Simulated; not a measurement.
# V3Pr, r2SCAN: a self-consistent calculation at fixed positions

Program: an electronic-structure code (development build), plane waves with its own PAW datasets. The cell is a known structure type with other elements put in, at an estimated volume. It was generated, and needn't be a real material.

## Input

Lengths are in Å, energies in eV and positions fractional. Keys for the starting density, mixing and convergence are left out.

```yaml
crystal:
  lattice:
    - [0.0, 3.56354279, 3.56354279]
    - [3.56354279, 0.0, 3.56354279]
    - [3.56354279, 3.56354279, 0.0]
  atoms:
    - { symbol: V, position: [0.5, 0.5, 0.5] }
    - { symbol: Pr, position: [0.0, 0.0, 0.0] }
    - { symbol: V, position: [0.25, 0.25, 0.25] }
    - { symbol: V, position: [0.75, 0.75, 0.75] }
kpoints:
  mp_grid: { grid: [5, 5, 5], shift: [0.0, 0.0, 0.0] }
magnetization:
  spin_polarized: false
scf:
  occupations: { method: tetrahedron }
  lower_state_search: standard
hamiltonian:
  pseudopotentials: { kind: paw }
  xc: r2scan
basis:
  ecutwfc: 500
```

## Result

- Free energy: -15694.7155 eV per cell, -3923.6789 eV per atom (its zero depends on the PAW datasets)
- Valence electrons: 52
- k-points at the start of the run: 10
- Spin: not polarised

Electrons near each atom are the smooth valence density's integral over a sphere (radii in Å: V 1.40, Pr 1.40). The spheres may overlap, only waves up to 11 Å⁻¹ are summed, and the values aren't ionic charges.

| Atom | Electrons |
|---|---|
| V 1 | 11.65 |
| Pr 2 | 10.46 |
| V 3 | 11.75 |
| V 4 | 11.75 |

Long-wave Fourier components of the smooth valence density, as its integral over the cell times exp(-iG·r), in electrons:

| h k l | d, Å | Re | Im |
|---|---|---|---|
| 0 1 0 | 4.115 | -2.06 | 0.00 |
| 1 0 0 | 4.115 | -2.06 | 0.00 |
| 1 1 1 | 4.115 | -2.06 | 0.00 |
| 0 0 1 | 4.115 | -2.06 | 0.00 |
| 0 1 1 | 3.563 | -2.40 | 0.00 |
| 1 0 1 | 3.563 | -2.40 | 0.00 |
| 1 1 0 | 3.563 | -2.40 | 0.00 |
| 1 -1 0 | 2.520 | 25.5 | 0.00 |
| 0 1 -1 | 2.520 | 25.5 | 0.00 |
| 1 0 -1 | 2.520 | 25.5 | 0.00 |
| 1 1 2 | 2.520 | 25.5 | 0.00 |
| 1 2 1 | 2.520 | 25.5 | 0.00 |
| 2 1 1 | 2.520 | 25.5 | 0.00 |
| 0 2 1 | 2.149 | -3.13 | 0.00 |

This state isn't known to be the ground state.
